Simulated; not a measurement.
# Sn4Nd4Ni4, PBE: a self-consistent calculation at fixed positions

Program: an electronic-structure code (development build), plane waves with its own PAW datasets. The cell is disordered. It was generated, and needn't be a real material.

## Input

Lengths are in Å, energies in eV and positions fractional. Keys for the starting density, mixing and convergence are left out.

```yaml
crystal:
  lattice:
    - [7.100203, -0.210378, -0.14698]
    - [-0.423666, 5.620383, -0.265444]
    - [-0.061522, 0.214524, 7.057184]
  atoms:
    - { symbol: Sn, position: [0.721455, 0.889224, 0.184931] }
    - { symbol: Sn, position: [0.329165, 0.457808, 0.792697] }
    - { symbol: Sn, position: [0.999881, 0.630452, 0.818899] }
    - { symbol: Sn, position: [0.794682, 0.696116, 0.512423] }
    - { symbol: Nd, position: [0.392213, 0.546238, 0.380253] }
    - { symbol: Nd, position: [0.165005, 0.012382, 0.557434] }
    - { symbol: Nd, position: [0.673564, 0.385928, 0.031292] }
    - { symbol: Nd, position: [0.073781, 0.114652, 0.015237] }
    - { symbol: Ni, position: [0.039131, 0.618513, 0.178576] }
    - { symbol: Ni, position: [0.747607, 0.05968, 0.721546] }
    - { symbol: Ni, position: [0.413189, 0.057166, 0.239] }
    - { symbol: Ni, position: [0.889766, 0.300936, 0.380672] }
kpoints:
  mp_grid: { grid: [3, 3, 3], shift: [0.5, 0.5, 0.0] }
magnetization:
  spin_polarized: false
scf:
  occupations: { method: fermi_dirac }
  lower_state_search: "off"
hamiltonian:
  pseudopotentials: { kind: paw }
  xc: pbe
basis:
  ecutwfc: 420
```

## Result

- Free energy: -76772.1579 eV per cell, -6397.6798 eV per atom (its zero depends on the PAW datasets)
- Energy extrapolated to zero smearing: -76771.0225 eV per cell
- Valence electrons: 184
- k-points at the start of the run: 14
- Spin: not polarised

Electrons near each atom are the smooth valence density's integral over a sphere (radii in Å: Sn 1.40, Nd 1.40, Ni 1.38). The spheres may overlap, only waves up to 11 Å⁻¹ are summed, and the values aren't ionic charges.

| Atom | Electrons |
|---|---|
| Sn 1 | 12.50 |
| Sn 2 | 12.46 |
| Sn 3 | 12.58 |
| Sn 4 | 12.55 |
| Nd 5 | 11.61 |
| Nd 6 | 11.62 |
| Nd 7 | 11.69 |
| Nd 8 | 11.67 |
| Ni 9 | 17.55 |
| Ni 10 | 17.25 |
| Ni 11 | 17.51 |
| Ni 12 | 17.45 |

Long-wave Fourier components of the smooth valence density, as its integral over the cell times exp(-iG·r), in electrons:

| h k l | d, Å | Re | Im |
|---|---|---|---|
| 1 0 0 | 7.063 | 24.5 | 15.7 |
| 0 0 1 | 7.056 | -2.09 | -21.7 |
| 0 1 0 | 5.611 | -0.34 | -4.43 |
| 1 0 -1 | 5.074 | 3.56 | -9.79 |
| 1 0 1 | 4.914 | -0.35 | 0.87 |
| 1 -1 0 | 4.635 | -10.5 | -0.85 |
| 0 1 -1 | 4.434 | -5.05 | -1.79 |
| 0 1 1 | 4.351 | -3.11 | -2.59 |
| 1 1 0 | 4.186 | -11.0 | 17.2 |
| 1 -1 -1 | 3.883 | 7.87 | -27.9 |
| 1 -1 1 | 3.865 | -17.9 | 10.2 |
| 1 1 -1 | 3.655 | 17.5 | -4.62 |
| 1 1 1 | 3.549 | -24.1 | 34.9 |
| 2 0 0 | 3.531 | -6.32 | 17.6 |

This state isn't known to be the ground state.
